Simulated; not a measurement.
# Al2P2O7, PBE: a self-consistent calculation at fixed positions

Program: an electronic-structure code (development build), plane waves with its own PAW datasets. The cell is a crystal's, with a point defect. It was generated, and needn't be a real material.

## Input

Lengths are in Å, energies in eV and positions fractional. Keys for the starting density, mixing and convergence are left out.

```yaml
crystal:
  lattice:
    - [2.450616, 4.401262, -0.043087]
    - [-2.546426, 4.456578, -0.039103]
    - [-0.006522, -0.077673, 8.654249]
  atoms:
    - { symbol: Al, position: [0.329108, 0.335967, 0.069397] }
    - { symbol: Al, position: [0.676343, 0.658452, 0.560832] }
    - { symbol: P, position: [0.327823, 0.341427, 0.431692] }
    - { symbol: P, position: [0.661787, 0.666101, 0.934261] }
    - { symbol: O, position: [0.336296, 0.342402, 0.262348] }
    - { symbol: O, position: [0.674625, 0.663068, 0.760119] }
    - { symbol: O, position: [0.515887, 0.971257, 0.999768] }
    - { symbol: O, position: [0.03872, 0.484798, 0.498163] }
    - { symbol: O, position: [0.504396, 0.50708, 0.99678] }
    - { symbol: O, position: [0.49076, 0.024438, 0.489102] }
    - { symbol: O, position: [0.986284, 0.500318, 0.998288] }
kpoints:
  mp_grid: { grid: [4, 4, 2], shift: [0.5, 0.5, 0.5] }
magnetization:
  spin_polarized: false
scf:
  occupations: { method: methfessel_paxton, width: 0.166 }
  lower_state_search: "off"
hamiltonian:
  pseudopotentials: { kind: paw }
  xc: pbe
basis:
  ecutwfc: 420
```

## Result

- Free energy: -6564.9130 eV per cell, -596.8103 eV per atom (its zero depends on the PAW datasets)
- Energy extrapolated to zero smearing: -6564.9130 eV per cell
- Valence electrons: 58
- k-points at the start of the run: 16
- Spin: not polarised

Electrons near each atom are the smooth valence density's integral over a sphere (radii in Å: Al 1.40, P 1.39, O 0.95). The spheres may overlap, only waves up to 11 Å⁻¹ are summed, and the values aren't ionic charges.

| Atom | Electrons |
|---|---|
| Al 1 | 5.70 |
| Al 2 | 4.07 |
| P 3 | 9.97 |
| P 4 | 10.71 |
| O 5 | 6.09 |
| O 6 | 6.02 |
| O 7 | 6.11 |
| O 8 | 6.21 |
| O 9 | 6.06 |
| O 10 | 6.05 |
| O 11 | 6.12 |

Long-wave Fourier components of the smooth valence density, as its integral over the cell times exp(-iG·r), in electrons:

| h k l | d, Å | Re | Im |
|---|---|---|---|
| 0 0 1 | 8.653 | 5.70 | -0.48 |
| 1 1 0 | 4.428 | -24.8 | 0.44 |
| 0 1 0 | 4.393 | -15.5 | -0.07 |
| 0 0 2 | 4.327 | 21.4 | 5.11 |
| 1 0 0 | 4.311 | -14.6 | -0.46 |
| 1 1 -1 | 3.971 | -6.56 | -5.59 |
| 0 1 -1 | 3.929 | 6.13 | 5.52 |
| 1 1 1 | 3.913 | 16.3 | -5.53 |
| 0 1 1 | 3.905 | -15.9 | 5.14 |
| 1 0 -1 | 3.875 | 6.43 | 4.93 |
| 1 0 1 | 3.843 | -16.0 | 6.05 |
| 1 1 -2 | 3.123 | -10.4 | 1.86 |
| 0 1 -2 | 3.094 | -1.69 | 1.18 |
| 0 1 2 | 3.071 | -1.31 | -1.53 |

This state isn't known to be the ground state.
